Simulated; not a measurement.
# LuO6RuBa2, a composed functional +U: a self-consistent calculation at fixed positions

Program: an electronic-structure code (development build), plane waves with its own PAW datasets. The cell is a slab in vacuum. It was generated, and needn't be a real material.

## Input

Lengths are in Å, energies in eV and positions fractional. Keys for the starting density, mixing and convergence are left out.

```yaml
crystal:
  lattice:
    - [5.694895, 0.0, 0.0]
    - [2.866439, -4.950353, 0.0]
    - [0.0, 0.0, 14.809643]
  atoms:
    - { symbol: Lu, position: [0.28492, 0.293859, 0.285991] }
    - { symbol: O, position: [0.78481, 0.330436, 0.033636] }
    - { symbol: O, position: [0.469253, 0.427209, 0.188854] }
    - { symbol: O, position: [0.42885, 0.000112, 0.197703] }
    - { symbol: O, position: [0.785222, 0.742271, 0.044787] }
    - { symbol: O, position: [0.316696, 0.789962, 0.042158] }
    - { symbol: O, position: [0.94173, 0.482139, 0.18256] }
    - { symbol: Ru, position: [0.640403, 0.634868, 0.125204] }
    - { symbol: Ba, position: [0.334356, 0.317449, 0.026403] }
    - { symbol: Ba, position: [0.897518, 0.020098, 0.207777] }
kpoints:
  mp_grid: { grid: [4, 4, 1], shift: [0.5, 0.0, 0.0] }
magnetization:
  spin_polarized: false
scf:
  occupations: { method: fermi_dirac }
  lower_state_search: "off"
hamiltonian:
  pseudopotentials: { kind: paw }
  xc: { exchange: r2scan, correlation: pbe }
  hubbard:
    projectors: all-electron-ortho-atomic
    sites: [{ species: Ru, l: d, u_eff: 2.87 }]
basis:
  ecutwfc: 500
```

## Result

- Free energy: -35967.8680 eV per cell, -3596.7868 eV per atom (its zero depends on the PAW datasets)
- Energy extrapolated to zero smearing: -35967.7579 eV per cell
- Valence electrons: 97
- k-points at the start of the run: 8
- Spin: not polarised

Electrons near each atom are the smooth valence density's integral over a sphere (radii in Å: Lu 1.40, O 0.95, Ru 1.40, Ba 1.40). The spheres may overlap, only waves up to 11 Å⁻¹ are summed, and the values aren't ionic charges.

| Atom | Electrons |
|---|---|
| Lu 1 | 23.18 |
| O 2 | 5.56 |
| O 3 | 5.75 |
| O 4 | 5.76 |
| O 5 | 5.73 |
| O 6 | 5.55 |
| O 7 | 5.88 |
| Ru 8 | 16.48 |
| Ba 9 | 7.34 |
| Ba 10 | 7.42 |

Eigenvalues of the Hubbard occupation matrices (for one spin):

- Ru 8 4d: 0.47 0.48 0.50 0.70 0.91

Long-wave Fourier components of the smooth valence density, as its integral over the cell times exp(-iG·r), in electrons:

| h k l | d, Å | Re | Im |
|---|---|---|---|
| 0 0 1 | 14.810 | 41.4 | -66.6 |
| 0 0 2 | 7.405 | -17.2 | -31.7 |
| 0 1 0 | 4.950 | -16.9 | -14.3 |
| 1 1 0 | 4.945 | -20.9 | -2.16 |
| 0 0 3 | 4.936 | 2.24 | 4.52 |
| 1 0 0 | 4.928 | -16.0 | -8.04 |
| 0 1 1 | 4.695 | -24.7 | 20.4 |
| 0 1 -1 | 4.695 | 6.26 | -0.67 |
| 1 1 1 | 4.690 | 3.61 | 7.49 |
| 1 1 -1 | 4.690 | -0.01 | -31.0 |
| 1 0 1 | 4.676 | -18.1 | 23.3 |
| 1 0 -1 | 4.676 | 2.87 | 1.23 |
| 0 1 2 | 4.115 | 15.9 | 27.7 |
| 0 1 -2 | 4.115 | -16.8 | 12.0 |

This state isn't known to be the ground state.
